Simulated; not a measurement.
# SnCsCl3, PBE: a self-consistent calculation at fixed positions

Program: an electronic-structure code (development build), plane waves with its own PAW datasets. The cell matches entry 1541963 of the Crystallography Open Database, at 0.986 times its volume per atom.

## Input

Lengths are in Å, energies in eV and positions fractional. Keys for the starting density, mixing and convergence are left out.

```yaml
crystal:
  lattice:
    - [5.478522, 0.0, 0.0]
    - [0.0, 5.478522, 0.0]
    - [0.0, 0.0, 5.478522]
  atoms:
    - { symbol: Sn, position: [0.5, 0.5, 0.5] }
    - { symbol: Cs, position: [0.0, 0.0, 0.0] }
    - { symbol: Cl, position: [0.5, 0.5, 0.0] }
    - { symbol: Cl, position: [0.0, 0.5, 0.5] }
    - { symbol: Cl, position: [0.5, 0.0, 0.5] }
kpoints:
  mp_grid: { grid: [4, 4, 4], shift: [0.0, 0.0, 0.0] }
magnetization:
  spin_polarized: false
scf:
  occupations: { method: fermi_dirac }
  lower_state_search: "off"
hamiltonian:
  pseudopotentials: { kind: paw }
  xc: pbe
basis:
  ecutwfc: 420
```

## Result

- Free energy: -14940.6373 eV per cell, -2988.1275 eV per atom (its zero depends on the PAW datasets)
- Energy extrapolated to zero smearing: -14940.6359 eV per cell
- Valence electrons: 44
- k-points at the start of the run: 10
- Spin: not polarised

Electrons near each atom are the smooth valence density's integral over a sphere (radii in Å: Sn 1.40, Cs 1.40, Cl 1.28). The spheres may overlap, only waves up to 11 Å⁻¹ are summed, and the values aren't ionic charges.

| Atom | Electrons |
|---|---|
| Sn 1 | 12.03 |
| Cs 2 | 6.67 |
| Cl 3 | 6.22 |
| Cl 4 | 6.22 |
| Cl 5 | 6.22 |

Long-wave Fourier components of the smooth valence density, as its integral over the cell times exp(-iG·r), in electrons:

| h k l | d, Å | Re | Im |
|---|---|---|---|
| 0 0 1 | 5.479 | -11.0 | 0.00 |
| 0 1 0 | 5.479 | -11.0 | 0.00 |
| 1 0 0 | 5.479 | -11.0 | 0.00 |
| 0 1 1 | 3.874 | 9.43 | 0.00 |
| 0 1 -1 | 3.874 | 9.43 | 0.00 |
| 1 0 1 | 3.874 | 9.43 | 0.00 |
| 1 0 -1 | 3.874 | 9.43 | 0.00 |
| 1 1 0 | 3.874 | 9.43 | 0.00 |
| 1 -1 0 | 3.874 | 9.43 | 0.00 |
| 1 1 1 | 3.163 | 6.25 | 0.00 |
| 1 1 -1 | 3.163 | 6.25 | 0.00 |
| 1 -1 1 | 3.163 | 6.25 | 0.00 |
| 1 -1 -1 | 3.163 | 6.25 | 0.00 |
| 0 0 2 | 2.739 | 19.1 | 0.00 |

This state isn't known to be the ground state.
